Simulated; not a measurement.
# Cl4Be2, a composed functional: a self-consistent calculation at fixed positions

Program: an electronic-structure code (development build), plane waves with its own PAW datasets. The cell is strained, with displaced atoms. It was generated, and needn't be a real material.

## Input

Lengths are in Å, energies in eV and positions fractional. Keys for the starting density, mixing and convergence are left out.

```yaml
crystal:
  lattice:
    - [-0.092267, 0.078487, 5.163541]
    - [5.236247, -0.018941, -0.09329]
    - [2.646683, 4.87246, -2.554786]
  atoms:
    - { symbol: Cl, position: [0.110011, 0.109748, 0.194346] }
    - { symbol: Cl, position: [0.89198, 0.884766, 0.807214] }
    - { symbol: Cl, position: [0.393988, 0.327559, 0.783169] }
    - { symbol: Cl, position: [0.624318, 0.666046, 0.215625] }
    - { symbol: Be, position: [0.243886, 0.007783, 0.011441] }
    - { symbol: Be, position: [0.764571, 0.008395, 0.001656] }
kpoints:
  mp_grid: { grid: [4, 4, 4], shift: [0.0, 0.5, 0.0] }
magnetization:
  spin_polarized: false
scf:
  occupations: { method: fermi_dirac }
  lower_state_search: "off"
hamiltonian:
  pseudopotentials: { kind: paw }
  xc: { exchange: r2scan, correlation: pbe }
basis:
  ecutwfc: 500
```

## Result

- Free energy: -4530.6384 eV per cell, -755.1064 eV per atom (its zero depends on the PAW datasets)
- Energy extrapolated to zero smearing: -4530.6384 eV per cell
- Valence electrons: 32
- k-points at the start of the run: 32
- Spin: not polarised

Electrons near each atom are the smooth valence density's integral over a sphere (radii in Å: Cl 1.28, Be 1.31). The spheres may overlap, only waves up to 11 Å⁻¹ are summed, and the values aren't ionic charges.

| Atom | Electrons |
|---|---|
| Cl 1 | 6.50 |
| Cl 2 | 6.42 |
| Cl 3 | 6.34 |
| Cl 4 | 6.32 |
| Be 5 | 2.92 |
| Be 6 | 2.98 |

Long-wave Fourier components of the smooth valence density, as its integral over the cell times exp(-iG·r), in electrons:

| h k l | d, Å | Re | Im |
|---|---|---|---|
| 0 0 1 | 4.919 | 8.36 | -0.07 |
| 0 1 0 | 4.633 | 4.96 | -0.03 |
| 1 0 0 | 4.627 | 0.39 | 0.43 |
| 0 1 1 | 4.608 | 6.44 | 0.00 |
| 1 0 -1 | 4.514 | 0.76 | 0.49 |
| 1 -1 -1 | 3.741 | 2.01 | 0.07 |
| 1 1 0 | 3.611 | -0.22 | 0.09 |
| 1 -1 0 | 3.016 | 13.9 | -0.68 |
| 1 -1 -2 | 2.941 | -11.8 | 0.68 |
| 1 1 1 | 2.934 | -12.6 | 0.21 |
| 1 1 -1 | 2.888 | 12.7 | -0.14 |
| 1 0 1 | 2.806 | 1.12 | -0.17 |
| 0 1 -1 | 2.787 | 0.19 | -0.01 |
| 0 1 2 | 2.771 | -0.53 | -0.06 |

This state isn't known to be the ground state.
